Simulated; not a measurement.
# F6KTl2MoHf2Bi4, PBEsol: a self-consistent calculation at fixed positions

Program: an electronic-structure code (development build), plane waves with its own PAW datasets. The cell is a stack of two films. It was generated, and needn't be a real material.

## Input

Lengths are in Å, energies in eV and positions fractional. Keys for the starting density, mixing and convergence are left out.

```yaml
crystal:
  lattice:
    - [6.262367, 0.088188, -0.155776]
    - [3.05481, -5.778071, -0.075414]
    - [-0.272821, -0.005003, 10.917092]
  atoms:
    - { symbol: F, position: [0.387436, 0.669978, 0.415388] }
    - { symbol: F, position: [0.967294, 0.098829, 0.429768] }
    - { symbol: F, position: [0.798092, 0.950205, 0.187936] }
    - { symbol: F, position: [0.277882, 0.48569, 0.197902] }
    - { symbol: F, position: [0.261205, 0.967613, 0.189167] }
    - { symbol: F, position: [0.953734, 0.671597, 0.413782] }
    - { symbol: K, position: [0.392735, 0.16113, 0.045532] }
    - { symbol: Tl, position: [0.442432, 0.139107, 0.417592] }
    - { symbol: Tl, position: [0.7973, 0.483909, 0.190421] }
    - { symbol: Mo, position: [0.11666, 0.807113, 0.296673] }
    - { symbol: Hf, position: [0.087051, 0.406372, 0.770973] }
    - { symbol: Hf, position: [0.390164, 0.715475, 0.882932] }
    - { symbol: Bi, position: [0.577887, 0.900215, 0.607097] }
    - { symbol: Bi, position: [0.06262, 0.904349, 0.602876] }
    - { symbol: Bi, position: [0.546329, 0.41994, 0.602724] }
    - { symbol: Bi, position: [0.739022, 0.047292, 0.829991] }
kpoints:
  mp_grid: { grid: [3, 3, 2], shift: [0.5, 0.0, 0.5] }
magnetization:
  spin_polarized: false
scf:
  occupations: { method: fermi_dirac }
  lower_state_search: "off"
hamiltonian:
  pseudopotentials: { kind: paw }
  xc: pbesol
basis:
  ecutwfc: 420
```

## Result

- Free energy: -113964.0216 eV per cell, -7122.7513 eV per atom (its zero depends on the PAW datasets)
- Energy extrapolated to zero smearing: -113963.7241 eV per cell
- Valence electrons: 203
- k-points at the start of the run: 9
- Spin: not polarised

Electrons near each atom are the smooth valence density's integral over a sphere (radii in Å: F 0.96, K 1.40, Tl 1.40, Mo 1.40, Hf 1.40, Bi 1.40). The spheres may overlap, only waves up to 11 Å⁻¹ are summed, and the values aren't ionic charges.

| Atom | Electrons |
|---|---|
| F 1 | 6.71 |
| F 2 | 6.67 |
| F 3 | 6.65 |
| F 4 | 6.64 |
| F 5 | 6.66 |
| F 6 | 6.64 |
| K 7 | 7.92 |
| Tl 8 | 11.39 |
| Tl 9 | 11.07 |
| Mo 10 | 12.57 |
| Hf 11 | 23.54 |
| Hf 12 | 23.56 |
| Bi 13 | 13.05 |
| Bi 14 | 12.83 |
| Bi 15 | 12.81 |
| Bi 16 | 12.83 |

Long-wave Fourier components of the smooth valence density, as its integral over the cell times exp(-iG·r), in electrons:

| h k l | d, Å | Re | Im |
|---|---|---|---|
| 0 0 1 | 10.907 | -17.5 | 18.1 |
| 0 1 0 | 5.821 | 6.70 | 19.9 |
| 1 0 0 | 5.573 | -6.04 | -23.1 |
| 0 0 2 | 5.454 | -26.5 | 11.2 |
| 1 1 0 | 5.449 | 10.3 | 9.29 |
| 0 1 -1 | 5.135 | -16.9 | 8.17 |
| 0 1 1 | 5.135 | -5.32 | -10.3 |
| 1 0 -1 | 5.054 | -6.90 | 1.67 |
| 1 1 -1 | 4.961 | -9.39 | -4.78 |
| 1 0 1 | 4.876 | -7.07 | -14.3 |
| 1 1 1 | 4.792 | -2.85 | -18.4 |
| 1 0 -2 | 3.987 | -49.2 | 2.81 |
| 0 1 -2 | 3.980 | 33.0 | 5.15 |
| 0 1 2 | 3.979 | 3.19 | -0.91 |

This state isn't known to be the ground state.
